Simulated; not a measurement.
# Pb6Yb2, a composed functional: a self-consistent calculation at fixed positions

Program: an electronic-structure code (development build), plane waves with its own PAW datasets. The cell is strained, with displaced atoms. It was generated, and needn't be a real material.

## Input

Lengths are in Å, energies in eV and positions fractional. Keys for the starting density, mixing and convergence are left out.

```yaml
crystal:
  lattice:
    - [9.768179, -0.021254, 0.026858]
    - [-0.010627, 4.839221, -0.053705]
    - [0.013429, -0.053705, 4.865736]
  atoms:
    - { symbol: Pb, position: [0.002394, 0.494935, 0.494614] }
    - { symbol: Pb, position: [0.490482, 0.523334, 0.519914] }
    - { symbol: Pb, position: [0.248562, 0.994175, 0.516863] }
    - { symbol: Pb, position: [0.748499, 0.006896, 0.488123] }
    - { symbol: Pb, position: [0.256474, 0.511808, 0.995705] }
    - { symbol: Pb, position: [0.755865, 0.49759, 0.982536] }
    - { symbol: Yb, position: [0.99358, 0.009925, 0.991562] }
    - { symbol: Yb, position: [0.497359, 0.991884, 0.009916] }
kpoints:
  mp_grid: { grid: [2, 4, 4], shift: [0.0, 0.0, 0.5] }
magnetization:
  spin_polarized: false
scf:
  occupations: { method: fermi_dirac }
  lower_state_search: standard
hamiltonian:
  pseudopotentials: { kind: paw }
  xc: { exchange: r2scan, correlation: pbesol }
basis:
  ecutwfc: 500
```

## Result

- Free energy: -99250.2384 eV per cell, -12406.2798 eV per atom (its zero depends on the PAW datasets)
- Energy extrapolated to zero smearing: -99250.1509 eV per cell
- Valence electrons: 132
- k-points at the start of the run: 16
- Spin: not polarised

Electrons near each atom are the smooth valence density's integral over a sphere (radii in Å: Pb 1.40, Yb 1.40). The spheres may overlap, only waves up to 11 Å⁻¹ are summed, and the values aren't ionic charges.

| Atom | Electrons |
|---|---|
| Pb 1 | 12.05 |
| Pb 2 | 12.06 |
| Pb 3 | 12.06 |
| Pb 4 | 12.05 |
| Pb 5 | 12.06 |
| Pb 6 | 12.05 |
| Yb 7 | 21.99 |
| Yb 8 | 21.99 |

Long-wave Fourier components of the smooth valence density, as its integral over the cell times exp(-iG·r), in electrons:

| h k l | d, Å | Re | Im |
|---|---|---|---|
| 1 0 0 | 9.768 | -0.05 | -0.42 |
| 2 0 0 | 4.884 | 18.9 | 4.55 |
| 0 0 1 | 4.865 | 19.0 | 2.59 |
| 0 1 0 | 4.838 | 19.0 | 1.56 |
| 1 0 1 | 4.364 | 0.87 | 1.83 |
| 1 0 -1 | 4.345 | -1.12 | 0.42 |
| 1 -1 0 | 4.343 | -1.97 | 5.22 |
| 1 1 0 | 4.328 | 1.74 | -2.87 |
| 0 1 -1 | 3.469 | 18.2 | 1.23 |
| 2 0 1 | 3.456 | 17.9 | 2.09 |
| 2 -1 0 | 3.445 | 18.3 | -0.70 |
| 2 0 -1 | 3.437 | 18.4 | 3.72 |
| 2 1 0 | 3.430 | 17.9 | -0.03 |
| 0 1 1 | 3.393 | 17.8 | -2.38 |

This state isn't known to be the ground state.
